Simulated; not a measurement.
# ZrRb2Br6, r2SCAN: a self-consistent calculation at fixed positions

Program: an electronic-structure code (development build), plane waves with its own PAW datasets. The cell is a known structure type with other elements put in, at an estimated volume. It was generated, and needn't be a real material.

## Input

Lengths are in Å, energies in eV and positions fractional. Keys for the starting density, mixing and convergence are left out.

```yaml
crystal:
  lattice:
    - [0.0, 5.203137, 5.203137]
    - [5.203137, 0.0, 5.203137]
    - [5.203137, 5.203137, 0.0]
  atoms:
    - { symbol: Zr, position: [0.0, 0.0, 0.0] }
    - { symbol: Rb, position: [0.25, 0.25, 0.25] }
    - { symbol: Rb, position: [0.75, 0.75, 0.75] }
    - { symbol: Br, position: [0.76, 0.24, 0.24] }
    - { symbol: Br, position: [0.24, 0.76, 0.24] }
    - { symbol: Br, position: [0.24, 0.76, 0.76] }
    - { symbol: Br, position: [0.76, 0.24, 0.76] }
    - { symbol: Br, position: [0.24, 0.24, 0.76] }
    - { symbol: Br, position: [0.76, 0.76, 0.24] }
kpoints:
  mp_grid: { grid: [3, 3, 3], shift: [0.0, 0.0, 0.0] }
magnetization:
  spin_polarized: false
scf:
  occupations: { method: fermi_dirac }
  lower_state_search: "off"
hamiltonian:
  pseudopotentials: { kind: paw }
  xc: r2scan
basis:
  ecutwfc: 500
```

## Result

- Free energy: -27524.2311 eV per cell, -3058.2479 eV per atom (its zero depends on the PAW datasets)
- Energy extrapolated to zero smearing: -27524.2311 eV per cell
- Valence electrons: 72
- k-points at the start of the run: 4
- Spin: not polarised

Electrons near each atom are the smooth valence density's integral over a sphere (radii in Å: Zr 1.40, Rb 1.40, Br 1.40). The spheres may overlap, only waves up to 11 Å⁻¹ are summed, and the values aren't ionic charges.

| Atom | Electrons |
|---|---|
| Zr 1 | 10.23 |
| Rb 2 | 7.44 |
| Rb 3 | 7.44 |
| Br 4 | 6.21 |
| Br 5 | 6.21 |
| Br 6 | 6.21 |
| Br 7 | 6.21 |
| Br 8 | 6.21 |
| Br 9 | 6.21 |

Long-wave Fourier components of the smooth valence density, as its integral over the cell times exp(-iG·r), in electrons:

| h k l | d, Å | Re | Im |
|---|---|---|---|
| 0 0 1 | 6.008 | 11.7 | 0.00 |
| 0 1 0 | 6.008 | 11.7 | 0.00 |
| 1 0 0 | 6.008 | 11.7 | 0.00 |
| 1 1 1 | 6.008 | 11.7 | 0.00 |
| 0 1 1 | 5.203 | 6.46 | 0.00 |
| 1 0 1 | 5.203 | 6.46 | 0.00 |
| 1 1 0 | 5.203 | 6.46 | 0.00 |
| 0 1 -1 | 3.679 | 9.69 | 0.00 |
| 1 0 -1 | 3.679 | 9.69 | 0.00 |
| 1 1 2 | 3.679 | 9.69 | 0.00 |
| 1 2 1 | 3.679 | 9.69 | 0.00 |
| 1 -1 0 | 3.679 | 9.69 | 0.00 |
| 2 1 1 | 3.679 | 9.69 | 0.00 |
| 0 1 2 | 3.138 | 5.70 | 0.00 |

This state isn't known to be the ground state.
